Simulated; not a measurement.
# Pt4Ge4Ce2, r2SCAN: a self-consistent calculation at fixed positions

Program: an electronic-structure code (development build), plane waves with its own PAW datasets. The cell is a known structure type with other elements put in, then strained and with its atoms displaced. It was generated, and needn't be a real material.

## Input

Lengths are in Å, energies in eV and positions fractional. Keys for the starting density, mixing and convergence are left out.

```yaml
crystal:
  lattice:
    - [4.321106, 0.044687, 0.087399]
    - [0.044687, 4.081932, 0.072249]
    - [0.207985, 0.171933, 9.93351]
  atoms:
    - { symbol: Pt, position: [0.021686, 0.981416, 0.984083] }
    - { symbol: Pt, position: [0.493256, 0.542944, 0.995242] }
    - { symbol: Ge, position: [0.98029, 0.469332, 0.862195] }
    - { symbol: Ge, position: [0.496479, 0.044997, 0.150473] }
    - { symbol: Ce, position: [0.99818, 0.481863, 0.26851] }
    - { symbol: Ce, position: [0.499277, 0.037019, 0.748286] }
    - { symbol: Ge, position: [0.019207, 0.992555, 0.494409] }
    - { symbol: Ge, position: [0.4877, 0.481829, 0.488978] }
    - { symbol: Pt, position: [0.996224, 0.489514, 0.614127] }
    - { symbol: Pt, position: [0.460683, 0.043694, 0.374738] }
kpoints:
  mp_grid: { grid: [4, 5, 2], shift: [0.0, 0.5, 0.0] }
magnetization:
  spin_polarized: false
scf:
  occupations: { method: fermi_dirac, width: 0.0222 }
  lower_state_search: standard
hamiltonian:
  pseudopotentials: { kind: paw }
  xc: r2scan
basis:
  ecutwfc: 500
```

## Result

- Free energy: -80544.5620 eV per cell, -8054.4562 eV per atom (its zero depends on the PAW datasets)
- Energy extrapolated to zero smearing: -80544.5545 eV per cell
- Valence electrons: 152
- k-points at the start of the run: 22
- Spin: not polarised

Electrons near each atom are the smooth valence density's integral over a sphere (radii in Å: Pt 1.40, Ge 1.40, Ce 1.40). The spheres may overlap, only waves up to 11 Å⁻¹ are summed, and the values aren't ionic charges.

| Atom | Electrons |
|---|---|
| Pt 1 | 17.21 |
| Pt 2 | 17.20 |
| Ge 3 | 13.64 |
| Ge 4 | 13.48 |
| Ce 5 | 9.39 |
| Ce 6 | 9.32 |
| Ge 7 | 13.82 |
| Ge 8 | 13.81 |
| Pt 9 | 17.49 |
| Pt 10 | 17.85 |

Long-wave Fourier components of the smooth valence density, as its integral over the cell times exp(-iG·r), in electrons:

| h k l | d, Å | Re | Im |
|---|---|---|---|
| 0 0 1 | 9.923 | -2.43 | -0.63 |
| 0 0 2 | 4.961 | 33.3 | 8.64 |
| 1 0 0 | 4.318 | 0.19 | -6.63 |
| 0 1 0 | 4.079 | -0.42 | -7.82 |
| 1 0 1 | 4.019 | -4.79 | 26.1 |
| 1 0 -1 | 3.902 | 2.39 | -20.8 |
| 0 1 1 | 3.820 | -1.31 | -14.5 |
| 0 1 -1 | 3.728 | 3.47 | 26.1 |
| 1 0 2 | 3.325 | 5.38 | -5.46 |
| 0 0 3 | 3.308 | 1.35 | 4.89 |
| 0 1 2 | 3.205 | -1.41 | 9.96 |
| 1 0 -2 | 3.193 | 0.82 | -3.03 |
| 0 1 -2 | 3.099 | -4.15 | 3.22 |
| 1 1 0 | 2.996 | -8.32 | -2.29 |

This state isn't known to be the ground state.
